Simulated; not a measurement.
# Ag2N2Mn6BaHSiGa, PBE: a self-consistent calculation at fixed positions

Program: an electronic-structure code (development build), plane waves with its own PAW datasets. The cell is a stack of two films. It was generated, and needn't be a real material.

## Input

Lengths are in Å, energies in eV and positions fractional. Keys for the starting density, mixing and convergence are left out.

```yaml
crystal:
  lattice:
    - [4.178182, 0.009715, -0.005323]
    - [-0.010846, -4.675708, -0.005072]
    - [-0.014838, 0.012664, 11.698928]
  atoms:
    - { symbol: Ag, position: [0.772649, 0.801244, 0.08726] }
    - { symbol: Ag, position: [0.77559, 0.777187, 0.362526] }
    - { symbol: "N", position: [0.272417, 0.282244, 0.205169] }
    - { symbol: "N", position: [0.271048, 0.263447, 0.507309] }
    - { symbol: Mn, position: [0.273629, 0.797301, 0.217548] }
    - { symbol: Mn, position: [0.265687, 0.794004, 0.508424] }
    - { symbol: Mn, position: [0.798646, 0.334559, 0.226857] }
    - { symbol: Mn, position: [0.760147, 0.304555, 0.515088] }
    - { symbol: Mn, position: [0.237017, 0.263347, 0.075673] }
    - { symbol: Mn, position: [0.236237, 0.348707, 0.356841] }
    - { symbol: Ba, position: [0.732669, 0.29037, 0.761747] }
    - { symbol: H, position: [0.212017, 0.134846, 0.89563] }
    - { symbol: Si, position: [0.208567, 0.761625, 0.645243] }
    - { symbol: Ga, position: [0.254771, 0.833564, 0.907693] }
kpoints:
  mp_grid: { grid: [4, 4, 2], shift: [0.5, 0.0, 0.0] }
magnetization:
  spin_polarized: false
scf:
  occupations: { method: fermi_dirac }
  lower_state_search: "off"
hamiltonian:
  pseudopotentials: { kind: paw }
  xc: pbe
basis:
  ecutwfc: 420
```

## Result

- Free energy: -49713.2091 eV per cell, -3550.9435 eV per atom (its zero depends on the PAW datasets)
- Energy extrapolated to zero smearing: -49712.7877 eV per cell
- Valence electrons: 166
- k-points at the start of the run: 16
- Spin: not polarised

Electrons near each atom are the smooth valence density's integral over a sphere (radii in Å: Ag 1.40, N 1.02, Mn 1.40, Ba 1.40, H 0.66, Si 1.40, Ga 1.40). The spheres may overlap, only waves up to 11 Å⁻¹ are summed, and the values aren't ionic charges.

| Atom | Electrons |
|---|---|
| Ag 1 | 18.10 |
| Ag 2 | 18.20 |
| N 3 | 5.46 |
| N 4 | 4.81 |
| Mn 5 | 14.35 |
| Mn 6 | 15.14 |
| Mn 7 | 14.61 |
| Mn 8 | 14.37 |
| Mn 9 | 15.48 |
| Mn 10 | 15.41 |
| Ba 11 | 7.41 |
| H 12 | 0.77 |
| Si 13 | 5.67 |
| Ga 14 | 12.13 |

Long-wave Fourier components of the smooth valence density, as its integral over the cell times exp(-iG·r), in electrons:

| h k l | d, Å | Re | Im |
|---|---|---|---|
| 0 0 1 | 11.699 | -10.2 | -53.2 |
| 0 0 2 | 5.849 | 9.08 | -2.44 |
| 0 1 0 | 4.676 | -0.77 | 6.40 |
| 0 1 -1 | 4.345 | 8.93 | 0.11 |
| 0 1 1 | 4.338 | 13.9 | 13.7 |
| 1 0 0 | 4.178 | 6.84 | -10.6 |
| 1 0 -1 | 3.938 | -1.26 | 0.05 |
| 1 0 1 | 3.932 | 3.19 | -11.4 |
| 0 0 3 | 3.900 | -19.4 | -3.52 |
| 0 1 -2 | 3.656 | 16.8 | 7.49 |
| 0 1 2 | 3.648 | -0.64 | 4.48 |
| 1 0 -2 | 3.404 | -6.36 | -8.51 |
| 1 0 2 | 3.396 | 4.28 | -8.29 |
| 1 -1 0 | 3.123 | -2.74 | -4.06 |

This state isn't known to be the ground state.
